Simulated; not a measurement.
# Sb3CuHf2, a composed functional: a self-consistent calculation at fixed positions

Program: an electronic-structure code (development build), plane waves with its own PAW datasets. The cell matches entry 1526691 of the Crystallography Open Database, at 1.033 times its volume per atom.

## Input

Lengths are in Å, energies in eV and positions fractional. Keys for the starting density, mixing and convergence are left out.

```yaml
crystal:
  lattice:
    - [3.96378, 0.0, 0.0]
    - [0.0, 3.96378, 0.0]
    - [0.0, 0.0, 8.687143]
  atoms:
    - { symbol: Sb, position: [0.5, 0.5, 0.0] }
    - { symbol: Cu, position: [0.0, 0.0, 0.0] }
    - { symbol: Hf, position: [0.0, 0.5, 0.734] }
    - { symbol: Hf, position: [0.5, 0.0, 0.266] }
    - { symbol: Sb, position: [0.0, 0.5, 0.382] }
    - { symbol: Sb, position: [0.5, 0.0, 0.618] }
kpoints:
  mp_grid: { grid: [5, 5, 2], shift: [0.5, 0.5, 0.5] }
magnetization:
  spin_polarized: false
scf:
  occupations: { method: fermi_dirac }
  lower_state_search: "off"
hamiltonian:
  pseudopotentials: { kind: paw }
  xc: { exchange: { b88: 0.37, rpbe: 0.63 }, correlation: lda }
basis:
  ecutwfc: 420
```

## Result

- Free energy: -57984.2561 eV per cell, -9664.0427 eV per atom (its zero depends on the PAW datasets)
- Energy extrapolated to zero smearing: -57984.2067 eV per cell
- Valence electrons: 116
- k-points at the start of the run: 6
- Spin: not polarised

Electrons near each atom are the smooth valence density's integral over a sphere (radii in Å: Sb 1.40, Cu 1.40, Hf 1.40). The spheres may overlap, only waves up to 11 Å⁻¹ are summed, and the values aren't ionic charges.

| Atom | Electrons |
|---|---|
| Sb 1 | 13.25 |
| Cu 2 | 18.44 |
| Hf 3 | 23.89 |
| Hf 4 | 23.89 |
| Sb 5 | 13.29 |
| Sb 6 | 13.29 |

Long-wave Fourier components of the smooth valence density, as its integral over the cell times exp(-iG·r), in electrons:

| h k l | d, Å | Re | Im |
|---|---|---|---|
| 0 0 1 | 8.687 | 6.76 | 0.00 |
| 0 0 2 | 4.344 | -11.2 | 0.00 |
| 0 1 0 | 3.964 | 5.28 | 0.00 |
| 1 0 0 | 3.964 | 5.28 | 0.00 |
| 0 1 1 | 3.606 | 5.45 | -24.6 |
| 0 1 -1 | 3.606 | 5.45 | 24.6 |
| 1 0 1 | 3.606 | 5.45 | 24.6 |
| 1 0 -1 | 3.606 | 5.45 | -24.6 |
| 0 1 2 | 2.928 | 5.73 | -10.6 |
| 0 1 -2 | 2.928 | 5.73 | 10.6 |
| 1 0 2 | 2.928 | 5.73 | 10.6 |
| 1 0 -2 | 2.928 | 5.73 | -10.6 |
| 0 0 3 | 2.896 | 43.8 | 0.00 |
| 1 1 0 | 2.803 | -27.4 | 0.00 |

This state isn't known to be the ground state.
